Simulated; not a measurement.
# SiY, r2SCAN: a self-consistent calculation at fixed positions

Program: an electronic-structure code (development build), plane waves with its own PAW datasets. The cell is a known structure type with other elements put in, at an estimated volume. It was generated, and needn't be a real material.

## Input

Lengths are in Å, energies in eV and positions fractional. Keys for the starting density, mixing and convergence are left out.

```yaml
crystal:
  lattice:
    - [3.652536, 0.0, 0.0]
    - [0.0, 3.652536, 0.0]
    - [0.0, 0.0, 3.652536]
  atoms:
    - { symbol: Si, position: [0.5, 0.5, 0.5] }
    - { symbol: "Y", position: [0.0, 0.0, 0.0] }
kpoints:
  mp_grid: { grid: [5, 5, 5], shift: [0.5, 0.5, 0.5] }
magnetization:
  spin_polarized: false
scf:
  occupations: { method: fermi_dirac, width: 0.0186 }
  lower_state_search: "off"
hamiltonian:
  pseudopotentials: { kind: paw }
  xc: r2scan
basis:
  ecutwfc: 500
```

## Result

- Free energy: -4499.5429 eV per cell, -2249.7714 eV per atom (its zero depends on the PAW datasets)
- Energy extrapolated to zero smearing: -4499.5399 eV per cell
- Valence electrons: 15
- k-points at the start of the run: 10
- Spin: not polarised

Electrons near each atom are the smooth valence density's integral over a sphere (radii in Å: Si 1.40, Y 1.40). The spheres may overlap, only waves up to 11 Å⁻¹ are summed, and the values aren't ionic charges.

| Atom | Electrons |
|---|---|
| Si 1 | 3.10 |
| Y 2 | 8.78 |

Long-wave Fourier components of the smooth valence density, as its integral over the cell times exp(-iG·r), in electrons:

| h k l | d, Å | Re | Im |
|---|---|---|---|
| 0 0 1 | 3.652 | 4.59 | 0.00 |
| 0 1 0 | 3.652 | 4.59 | 0.00 |
| 1 0 0 | 3.652 | 4.59 | 0.00 |
| 0 1 1 | 2.583 | 4.87 | 0.00 |
| 0 1 -1 | 2.583 | 4.87 | 0.00 |
| 1 0 1 | 2.583 | 4.87 | 0.00 |
| 1 0 -1 | 2.583 | 4.87 | 0.00 |
| 1 1 0 | 2.583 | 4.87 | 0.00 |
| 1 -1 0 | 2.583 | 4.87 | 0.00 |
| 1 1 1 | 2.109 | 3.20 | 0.00 |
| 1 1 -1 | 2.109 | 3.20 | 0.00 |
| 1 -1 1 | 2.109 | 3.20 | 0.00 |
| 1 -1 -1 | 2.109 | 3.20 | 0.00 |
| 0 0 2 | 1.826 | 2.21 | 0.00 |

This state isn't known to be the ground state.
